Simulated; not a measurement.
# NaWO3, PBE: a self-consistent calculation at fixed positions

Program: an electronic-structure code (development build), plane waves with its own PAW datasets. The cell is strained, with displaced atoms. It was generated, and needn't be a real material.

## Input

Lengths are in Å, energies in eV and positions fractional. Keys for the starting density, mixing and convergence are left out.

```yaml
crystal:
  lattice:
    - [3.81797, 0.008824, 0.008615]
    - [0.008824, 3.818616, -0.002678]
    - [0.008615, -0.002678, 3.893639]
  atoms:
    - { symbol: Na, position: [0.990329, 0.969266, 0.012743] }
    - { symbol: W, position: [0.491555, 0.511933, 0.490995] }
    - { symbol: O, position: [0.514389, 0.477209, 0.974171] }
    - { symbol: O, position: [0.94028, 0.473894, 0.549369] }
    - { symbol: O, position: [0.511219, 0.032189, 0.547674] }
kpoints:
  mp_grid: { grid: [5, 5, 5], shift: [0.0, 0.5, 0.0] }
magnetization:
  spin_polarized: false
scf:
  occupations: { method: fermi_dirac }
  lower_state_search: "off"
hamiltonian:
  pseudopotentials: { kind: paw }
  xc: pbe
basis:
  ecutwfc: 420
```

## Result

- Free energy: -13574.7356 eV per cell, -2714.9471 eV per atom (its zero depends on the PAW datasets)
- Energy extrapolated to zero smearing: -13574.7035 eV per cell
- Valence electrons: 41
- k-points at the start of the run: 63
- Spin: not polarised

Electrons near each atom are the smooth valence density's integral over a sphere (radii in Å: Na 1.40, W 1.40, O 0.95). The spheres may overlap, only waves up to 11 Å⁻¹ are summed, and the values aren't ionic charges.

| Atom | Electrons |
|---|---|
| Na 1 | 8.27 |
| W 2 | 13.80 |
| O 3 | 5.82 |
| O 4 | 5.91 |
| O 5 | 5.85 |

Long-wave Fourier components of the smooth valence density, as the integral over the cell of the density times exp(-iG·r), in electrons:

| h k l | d, Å | Re | Im |
|---|---|---|---|
| 0 0 1 | 3.894 | -6.50 | 2.79 |
| 0 1 0 | 3.819 | -6.87 | -0.50 |
| 1 0 0 | 3.818 | -7.14 | 2.65 |
| 1 0 1 | 2.732 | 8.32 | -1.52 |
| 0 1 -1 | 2.728 | 7.86 | 2.47 |
| 0 1 1 | 2.724 | 9.17 | 0.76 |
| 1 0 -1 | 2.720 | 9.45 | 0.17 |
| 1 1 0 | 2.706 | 9.04 | 0.64 |
| 1 -1 0 | 2.694 | 8.40 | -2.43 |
| 1 1 1 | 2.224 | 10.5 | 0.52 |
| 1 1 -1 | 2.220 | 9.85 | 4.57 |
| 1 -1 1 | 2.220 | 11.2 | -3.17 |
| 1 -1 -1 | 2.211 | 10.3 | 1.23 |
| 0 0 2 | 1.947 | 16.5 | -2.83 |

This state isn't known to be the ground state.
